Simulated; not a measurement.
# LaP2Co2, r2SCAN +U with spin-orbit coupling: a self-consistent calculation at fixed positions

Program: an electronic-structure code (development build), plane waves with its own PAW datasets. The cell is a known structure type with other elements put in, then strained and with its atoms displaced. It was generated, and needn't be a real material.

## Input

Lengths are in Å, energies in eV and positions fractional. Keys for the starting density, mixing and convergence are left out.

```yaml
crystal:
  lattice:
    - [0.003868, 4.016602, -0.026544]
    - [4.018104, 0.003868, 0.064735]
    - [1.929785, 2.04353, -5.203125]
  atoms:
    - { symbol: La, position: [0.997813, 0.986138, 0.02498] }
    - { symbol: P, position: [0.39743, 0.383174, 0.254886] }
    - { symbol: P, position: [0.614898, 0.62201, 0.766856] }
    - { symbol: Co, position: [0.759138, 0.233032, 0.519657] }
    - { symbol: Co, position: [0.254213, 0.738931, 0.496078] }
kpoints:
  mp_grid: { grid: [5, 5, 4], shift: [0.5, 0.5, 0.0] }
magnetization:
  noncollinear: true
  spin_orbit: true
scf:
  occupations: { method: fermi_dirac, width: 0.094 }
hamiltonian:
  pseudopotentials: { kind: paw_fr }
  xc: r2scan
  hubbard:
    projectors: all-electron-ortho-atomic
    sites: [{ species: La, l: f, u_eff: 7.46 }]
    double_counting: amf
basis:
  ecutwfc: 500
```

## Result

- Free energy: -18032.4739 eV per cell, -3606.4948 eV per atom (its zero depends on the PAW datasets)
- Energy extrapolated to zero smearing: -18032.3932 eV per cell
- Valence electrons: 55
- k-points at the start of the run: 51
- Spin: spinor wavefunctions, with every site's spin moment under 0.01 μB

Electrons near each atom are the smooth valence density's integral over a sphere (radii in Å: La 1.40, P 1.39, Co 1.39). The spheres may overlap, only waves up to 11 Å⁻¹ are summed, and the values aren't ionic charges.

| Atom | Electrons |
|---|---|
| La 1 | 8.23 |
| P 2 | 4.77 |
| P 3 | 4.68 |
| Co 4 | 16.69 |
| Co 5 | 16.73 |

Eigenvalues of the Hubbard occupation matrices (spin and orbital together):

- La 1 4f: 0.01 0.01 0.01 0.01 0.01 0.01 0.02 0.02 0.02 0.02 0.02 0.02 0.02 0.02

Long-wave Fourier components of the smooth valence density, as its integral over the cell times exp(-iG·r), in electrons:

| h k l | d, Å | Re | Im |
|---|---|---|---|
| 0 0 1 | 5.220 | -22.7 | 0.29 |
| 0 1 0 | 3.789 | 2.23 | 0.60 |
| 1 0 1 | 3.765 | -0.42 | -0.20 |
| 1 0 0 | 3.732 | 1.91 | 0.21 |
| 0 1 1 | 3.710 | 3.37 | -0.01 |
| 1 1 1 | 2.843 | -17.9 | -0.53 |
| 1 -1 0 | 2.837 | -17.7 | 2.88 |
| 0 1 -1 | 2.672 | 2.64 | 0.56 |
| 1 0 2 | 2.647 | 8.66 | -1.79 |
| 1 0 -1 | 2.613 | 5.84 | 0.57 |
| 0 0 2 | 2.610 | 23.3 | -2.84 |
| 0 1 2 | 2.590 | 1.45 | -0.89 |
| 1 -1 1 | 2.526 | 25.0 | -4.70 |
| 1 1 0 | 2.511 | 25.8 | 1.32 |

A later search on this cell and these settings reached a lower state, so the state above isn't the ground state.
